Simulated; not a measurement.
# Ge4P6Br2, revPBE with spin-orbit coupling: a self-consistent calculation at fixed positions

Program: an electronic-structure code (development build), plane waves with its own PAW datasets. The cell is a known structure type with other elements put in, then strained and with its atoms displaced. It was generated, and needn't be a real material.

## Input

Lengths are in Å, energies in eV and positions fractional. Keys for the starting density, mixing and convergence are left out.

```yaml
crystal:
  lattice:
    - [3.78756, 4.316859, -0.024628]
    - [3.871202, -4.391195, -0.006886]
    - [1.306267, 0.002073, -6.93113]
  atoms:
    - { symbol: Ge, position: [0.154343, 0.879388, 0.985326] }
    - { symbol: Ge, position: [0.873293, 0.164604, 0.48885] }
    - { symbol: Ge, position: [0.65177, 0.359041, 0.91419] }
    - { symbol: Ge, position: [0.368331, 0.697898, 0.406351] }
    - { symbol: P, position: [0.180904, 0.104062, 0.680975] }
    - { symbol: P, position: [0.105308, 0.147909, 0.191099] }
    - { symbol: P, position: [0.031803, 0.470537, 0.023776] }
    - { symbol: P, position: [0.472082, 0.051248, 0.476122] }
    - { symbol: P, position: [0.434213, 0.351639, 0.211139] }
    - { symbol: P, position: [0.32414, 0.397757, 0.723414] }
    - { symbol: Br, position: [0.630971, 0.873418, 0.951787] }
    - { symbol: Br, position: [0.849177, 0.637423, 0.446138] }
kpoints:
  mp_grid: { grid: [3, 3, 3], shift: [0.0, 0.5, 0.0] }
magnetization:
  noncollinear: true
  spin_orbit: true
scf:
  occupations: { method: fermi_dirac, width: 0.067 }
hamiltonian:
  pseudopotentials: { kind: paw_fr }
  xc: revpbe
basis:
  ecutwfc: 420
```

## Result

- Free energy: -27315.8477 eV per cell, -2276.3206 eV per atom (its zero depends on the PAW datasets)
- Energy extrapolated to zero smearing: -27315.8102 eV per cell
- Valence electrons: 100
- k-points at the start of the run: 14
- Spin: spinor wavefunctions, with every site's spin moment under 0.01 μB

Electrons near each atom are the smooth valence density's integral over a sphere (radii in Å: Ge 1.40, P 1.39, Br 1.40). The spheres may overlap, only waves up to 11 Å⁻¹ are summed, and the values aren't ionic charges.

| Atom | Electrons |
|---|---|
| Ge 1 | 13.07 |
| Ge 2 | 13.01 |
| Ge 3 | 12.96 |
| Ge 4 | 12.86 |
| P 5 | 5.32 |
| P 6 | 4.98 |
| P 7 | 4.61 |
| P 8 | 4.93 |
| P 9 | 4.77 |
| P 10 | 4.96 |
| Br 11 | 6.04 |
| Br 12 | 6.03 |

Long-wave Fourier components of the smooth valence density, as its integral over the cell times exp(-iG·r), in electrons:

| h k l | d, Å | Re | Im |
|---|---|---|---|
| 0 0 1 | 6.926 | 0.46 | -1.70 |
| 0 1 0 | 5.747 | 3.55 | -4.36 |
| 1 0 0 | 5.636 | -1.02 | -3.82 |
| 0 1 1 | 4.768 | 6.91 | 1.46 |
| 1 0 1 | 4.718 | -6.19 | -2.99 |
| 1 -1 0 | 4.353 | -6.38 | -2.19 |
| 0 1 -1 | 4.143 | -8.86 | 0.40 |
| 1 0 -1 | 4.091 | 5.15 | -1.65 |
| 1 1 0 | 3.760 | 28.0 | -9.72 |
| 1 -1 1 | 3.693 | 11.2 | -26.1 |
| 1 -1 -1 | 3.679 | -6.91 | -29.5 |
| 1 1 1 | 3.602 | -0.82 | 3.29 |
| 0 0 2 | 3.463 | 32.0 | 21.1 |
| 0 1 2 | 3.172 | 1.02 | -0.83 |

This state isn't known to be the ground state.
